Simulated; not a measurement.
# Ti2Cl2O8, r2SCAN +U: a self-consistent calculation at fixed positions

Program: an electronic-structure code (development build), plane waves with its own PAW datasets. The cell is a known structure type with other elements put in, at an estimated volume. It was generated, and needn't be a real material.

## Input

Lengths are in Å, energies in eV and positions fractional. Keys for the starting density, mixing and convergence are left out.

```yaml
crystal:
  lattice:
    - [3.40391012, 3.40391012, 6.80782023]
    - [-3.40391012, 3.40391012, 0.0]
    - [3.40391012, 3.40391012, 0.0]
  atoms:
    - { symbol: Ti, position: [0.0, 0.5, 0.5], spin: 1.0 }
    - { symbol: Ti, position: [0.5, 0.0, 0.5], spin: -1.0 }
    - { symbol: Cl, position: [0.0, 0.0, 0.0], spin: 0.0 }
    - { symbol: Cl, position: [0.5, 0.5, 0.0], spin: 0.0 }
    - { symbol: O, position: [0.127, 0.0, 0.127], spin: 0.0 }
    - { symbol: O, position: [0.627, 0.5, 0.127], spin: 0.0 }
    - { symbol: O, position: [0.373, 0.246, 0.127], spin: 0.0 }
    - { symbol: O, position: [0.873, 0.746, 0.127], spin: 0.0 }
    - { symbol: O, position: [0.127, 0.0, 0.619], spin: 0.0 }
    - { symbol: O, position: [0.627, 0.5, 0.619], spin: 0.0 }
    - { symbol: O, position: [0.373, 0.754, 0.127], spin: 0.0 }
    - { symbol: O, position: [0.873, 0.254, 0.127], spin: 0.0 }
kpoints:
  mp_grid: { grid: [3, 4, 5], shift: [0.0, 0.0, 0.5] }
magnetization:
  spin_polarized: true
scf:
  occupations: { method: fermi_dirac }
hamiltonian:
  pseudopotentials: { kind: paw }
  xc: r2scan
  hubbard:
    projectors: all-electron-ortho-atomic
    sites: [{ species: Ti, l: d, u_eff: 4.14 }]
basis:
  ecutwfc: 500
```

## Result

- Free energy: -11698.8697 eV per cell, -974.9058 eV per atom (its zero depends on the PAW datasets)
- Energy extrapolated to zero smearing: -11698.8683 eV per cell
- Valence electrons: 86
- k-points at the start of the run: 24
- Spin: collinear
- Total spin moment of the cell: about 0.0 μB

Electrons near each atom are the smooth valence density's integral over a sphere (radii in Å: Ti 1.40, Cl 1.28, O 0.95). The spheres may overlap, only waves up to 11 Å⁻¹ are summed, and the values aren't ionic charges. The spin moments are the program's own, from other spheres that don't overlap.

| Atom | Electrons | Spin moment, μB |
|---|---|---|
| Ti 1 | 10.63 | 2.37 |
| Ti 2 | 10.63 | -2.37 |
| Cl 3 | 9.94 | 0.00 |
| Cl 4 | 9.94 | 0.00 |
| O 5 | 5.88 | 0.00 |
| O 6 | 5.88 | 0.00 |
| O 7 | 5.88 | 0.00 |
| O 8 | 5.88 | 0.00 |
| O 9 | 5.88 | 0.00 |
| O 10 | 5.88 | 0.00 |
| O 11 | 5.88 | 0.00 |
| O 12 | 5.88 | 0.00 |

Long-wave Fourier components of the smooth valence density, as its integral over the cell times exp(-iG·r), in electrons:

| h k l | d, Å | Re | Im |
|---|---|---|---|
| 0 0 1 | 3.930 | 4.36 | -14.8 |
| 1 1 0 | 3.930 | 4.36 | -14.8 |
| 1 -1 0 | 3.930 | 4.36 | -14.8 |
| 2 0 1 | 3.930 | 4.36 | 14.8 |
| 1 1 1 | 3.404 | 22.6 | 0.00 |
| 1 -1 1 | 3.404 | 22.6 | 0.00 |
| 2 0 0 | 3.404 | 22.6 | 0.00 |
| 0 2 0 | 2.407 | 16.4 | 0.00 |
| 2 0 2 | 2.407 | 16.4 | 0.00 |
| 1 1 -1 | 2.407 | 16.4 | 0.00 |
| 1 -1 -1 | 2.407 | 16.4 | 0.00 |
| 3 1 1 | 2.407 | 16.4 | 0.00 |
| 3 -1 1 | 2.407 | 16.4 | 0.00 |
| 0 2 1 | 2.053 | -16.7 | 8.92 |

This state isn't known to be the ground state.
